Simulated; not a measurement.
# Cl4, a composed functional: a self-consistent calculation at fixed positions

Program: an electronic-structure code (development build), plane waves with its own PAW datasets. The cell is a crystal's, with a point defect. It was generated, and needn't be a real material.

## Input

Lengths are in Å, energies in eV and positions fractional. Keys for the starting density, mixing and convergence are left out.

```yaml
crystal:
  lattice:
    - [3.806421, 4.008282, -0.006505]
    - [3.955402, -4.15016, -0.064096]
    - [0.031699, -0.024625, -3.465254]
  atoms:
    - { symbol: Cl, position: [0.177385, 0.827571, 0.46988] }
    - { symbol: Cl, position: [0.811019, 0.186817, 0.514543] }
    - { symbol: Cl, position: [0.289645, 0.287025, 0.001363] }
    - { symbol: Cl, position: [0.714577, 0.712829, 0.027406] }
kpoints:
  mp_grid: { grid: [3, 3, 5], shift: [0.0, 0.0, 0.0] }
magnetization:
  spin_polarized: false
scf:
  occupations: { method: gaussian, width: 0.0123 }
  lower_state_search: "off"
hamiltonian:
  pseudopotentials: { kind: paw }
  xc: { exchange: { rpw86: 0.19, b88: 0.81 }, correlation: lyp }
basis:
  ecutwfc: 420
```

## Result

- Free energy: -4343.7060 eV per cell, -1085.9265 eV per atom (its zero depends on the PAW datasets)
- Energy extrapolated to zero smearing: -4343.7054 eV per cell
- Valence electrons: 28
- k-points at the start of the run: 23
- Spin: not polarised

Electrons near each atom are the smooth valence density's integral over a sphere (radii in Å: Cl 1.28). The spheres may overlap, only waves up to 11 Å⁻¹ are summed, and the values aren't ionic charges.

| Atom | Electrons |
|---|---|
| Cl 1 | 5.82 |
| Cl 2 | 5.82 |
| Cl 3 | 5.83 |
| Cl 4 | 5.83 |

Long-wave Fourier components of the smooth valence density, as its integral over the cell times exp(-iG·r), in electrons:

| h k l | d, Å | Re | Im |
|---|---|---|---|
| 0 1 0 | 5.725 | 2.22 | -0.23 |
| 1 0 0 | 5.521 | 1.94 | 0.21 |
| 1 -1 0 | 4.077 | 3.26 | -0.62 |
| 1 1 0 | 3.878 | 0.91 | 0.02 |
| 0 0 1 | 3.465 | 0.07 | -1.12 |
| 0 1 1 | 2.994 | -3.00 | 0.09 |
| 1 0 1 | 2.939 | -4.48 | -0.17 |
| 0 1 -1 | 2.935 | -5.60 | 0.14 |
| 1 0 -1 | 2.930 | -3.83 | -0.15 |
| 0 2 0 | 2.862 | -9.62 | 0.36 |
| 2 0 0 | 2.760 | -9.31 | -0.15 |
| 1 -1 -1 | 2.658 | 9.64 | 0.55 |
| 1 -1 1 | 2.622 | 8.26 | -0.18 |
| 1 1 1 | 2.607 | -10.3 | 0.29 |

This state isn't known to be the ground state.
